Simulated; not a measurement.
# Mn2Sb2S4Br2, a composed functional: a self-consistent calculation at fixed positions

Program: an electronic-structure code (development build), plane waves with its own PAW datasets. The cell is a slab in vacuum. It was generated, and needn't be a real material.

## Input

Lengths are in Å, energies in eV and positions fractional. Keys for the starting density, mixing and convergence are left out.

```yaml
crystal:
  lattice:
    - [6.456407, 0.0, 0.0]
    - [-1.20364, -10.112894, 0.0]
    - [0.0, 0.0, 13.679598]
  atoms:
    - { symbol: Mn, position: [0.899338, 0.615122, 0.185714], spin: 4.5 }
    - { symbol: Sb, position: [0.560631, 0.238876, 0.103558] }
    - { symbol: Sb, position: [0.397024, 0.842655, 0.041227] }
    - { symbol: S, position: [0.703169, 0.368536, 0.227808] }
    - { symbol: S, position: [0.056922, 0.841045, 0.14537] }
    - { symbol: Br, position: [0.71992, 0.58115, 0.020474] }
    - { symbol: Br, position: [0.198491, 0.482927, 0.133103] }
    - { symbol: S, position: [0.617297, 0.03819, 0.163563] }
    - { symbol: S, position: [0.168008, 0.18088, 0.209278] }
    - { symbol: Mn, position: [0.969224, 0.035969, 0.06392], spin: 4.5 }
kpoints:
  mp_grid: { grid: [3, 2, 1], shift: [0.5, 0.5, 0.0] }
magnetization:
  spin_polarized: true
scf:
  occupations: { method: cold, width: 0.0442 }
hamiltonian:
  pseudopotentials: { kind: paw }
  xc: { exchange: { b88: 0.49, rpw86: 0.51 }, correlation: lyp }
basis:
  ecutwfc: 420
```

## Result

- Free energy: -30123.9853 eV per cell, -3012.3985 eV per atom (its zero depends on the PAW datasets)
- Energy extrapolated to zero smearing: -30123.9853 eV per cell
- Valence electrons: 98
- k-points at the start of the run: 3
- Spin: collinear
- Total spin moment of the cell: about 8.0 μB

Electrons near each atom are the smooth valence density's integral over a sphere (radii in Å: Mn 1.40, Sb 1.40, S 1.32, Br 1.40). The spheres may overlap, only waves up to 11 Å⁻¹ are summed, and the values aren't ionic charges. The spin moments are the program's own, from other spheres that don't overlap.

| Atom | Electrons | Spin moment, μB |
|---|---|---|
| Mn 1 | 13.85 | 4.03 |
| Sb 2 | 13.19 | 0.01 |
| Sb 3 | 12.79 | -0.17 |
| S 4 | 5.29 | 0.00 |
| S 5 | 5.26 | -0.02 |
| Br 6 | 6.02 | 0.03 |
| Br 7 | 5.98 | -0.05 |
| S 8 | 5.32 | 0.03 |
| S 9 | 4.94 | -0.40 |
| Mn 10 | 13.80 | 3.96 |

Long-wave Fourier components of the smooth valence density, as its integral over the cell times exp(-iG·r), in electrons:

| h k l | d, Å | Re | Im |
|---|---|---|---|
| 0 0 1 | 13.680 | 64.5 | -58.4 |
| 0 1 0 | 10.113 | 6.55 | 0.50 |
| 0 1 1 | 8.132 | 6.64 | 5.65 |
| 0 1 -1 | 8.132 | 15.6 | 2.28 |
| 0 0 2 | 6.840 | 6.94 | -59.7 |
| 1 0 0 | 6.411 | 4.47 | 9.74 |
| 1 0 1 | 5.805 | 6.35 | -3.93 |
| 1 0 -1 | 5.805 | -9.05 | 11.8 |
| 1 -1 0 | 5.730 | -6.48 | -19.7 |
| 0 1 2 | 5.666 | 13.5 | 0.79 |
| 0 1 -2 | 5.666 | 18.8 | 13.5 |
| 1 -1 1 | 5.285 | -20.5 | -2.73 |
| 1 -1 -1 | 5.285 | 13.4 | -12.8 |
| 1 1 0 | 5.147 | 3.31 | 0.77 |

This state isn't known to be the ground state.
